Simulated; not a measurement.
# Ag4Cd4, a composed functional: a self-consistent calculation at fixed positions

Program: an electronic-structure code (development build), plane waves with its own PAW datasets. The cell is strained, with displaced atoms. It was generated, and needn't be a real material.

## Input

Lengths are in Å, energies in eV and positions fractional. Keys for the starting density, mixing and convergence are left out.

```yaml
crystal:
  lattice:
    - [3.173305, 0.058882, -3.321479]
    - [0.076263, 6.642279, -0.0415]
    - [3.365676, 0.017382, 3.51385]
  atoms:
    - { symbol: Ag, position: [0.000814, 0.007347, 0.002444] }
    - { symbol: Ag, position: [0.993825, 0.496956, 0.017291] }
    - { symbol: Ag, position: [0.490195, 0.003891, 0.507115] }
    - { symbol: Ag, position: [0.496378, 0.482163, 0.510021] }
    - { symbol: Cd, position: [0.000474, 0.258734, 0.50101] }
    - { symbol: Cd, position: [0.996463, 0.750519, 0.51772] }
    - { symbol: Cd, position: [0.485812, 0.247993, 0.993049] }
    - { symbol: Cd, position: [0.486072, 0.763995, 0.988308] }
kpoints:
  mp_grid: { grid: [2, 2, 2], shift: [0, 0, 0] }
magnetization:
  spin_polarized: false
scf:
  occupations: { method: fermi_dirac, width: 0.0141 }
hamiltonian:
  pseudopotentials: { kind: paw }
  xc: { exchange: pbe, correlation: pbe, exx: { coeff: 0.17 } }
basis:
  ecutwfc: 420
```

## Result

The hybrid ran on the mesh above. Its free energy and density were then corrected to a 4×3×4 mesh, by adding the change that a PBE run showed between the two meshes.

- Free energy: -63395.9103 eV per cell, -7924.4888 eV per atom (its zero depends on the PAW datasets)
- Valence electrons: 156
- k-points at the start of the run: 8
- Spin: not polarised

Electrons near each atom are the smooth valence density's integral over a sphere (radii in Å: Ag 1.40, Cd 1.40). The spheres may overlap, only waves up to 11 Å⁻¹ are summed, and the values aren't ionic charges.

| Atom | Electrons |
|---|---|
| Ag 1 | 18.13 |
| Ag 2 | 18.10 |
| Ag 3 | 18.12 |
| Ag 4 | 18.12 |
| Cd 5 | 18.83 |
| Cd 6 | 18.76 |
| Cd 7 | 18.82 |
| Cd 8 | 18.78 |

Long-wave Fourier components of the smooth valence density, as its integral over the cell times exp(-iG·r), in electrons:

| h k l | d, Å | Re | Im |
|---|---|---|---|
| 0 1 0 | 6.641 | 0.97 | -3.52 |
| 0 0 1 | 4.861 | -0.01 | 3.70 |
| 1 0 0 | 4.588 | 0.15 | -3.41 |
| 0 1 1 | 3.938 | 0.33 | 2.28 |
| 0 1 -1 | 3.907 | 4.36 | -0.19 |
| 1 1 0 | 3.821 | -2.88 | -0.23 |
| 1 -1 0 | 3.730 | -1.92 | -2.44 |
| 1 0 -1 | 3.413 | -3.33 | 1.95 |
| 0 2 0 | 3.320 | -3.33 | 5.45 |
| 1 0 1 | 3.265 | -2.90 | -4.30 |
| 1 1 -1 | 3.052 | 1.05 | -3.94 |
| 1 -1 -1 | 3.019 | -2.01 | 0.91 |
| 1 1 1 | 2.958 | -1.31 | -1.27 |
| 1 -1 1 | 2.903 | 0.24 | 3.46 |

This state isn't known to be the ground state.
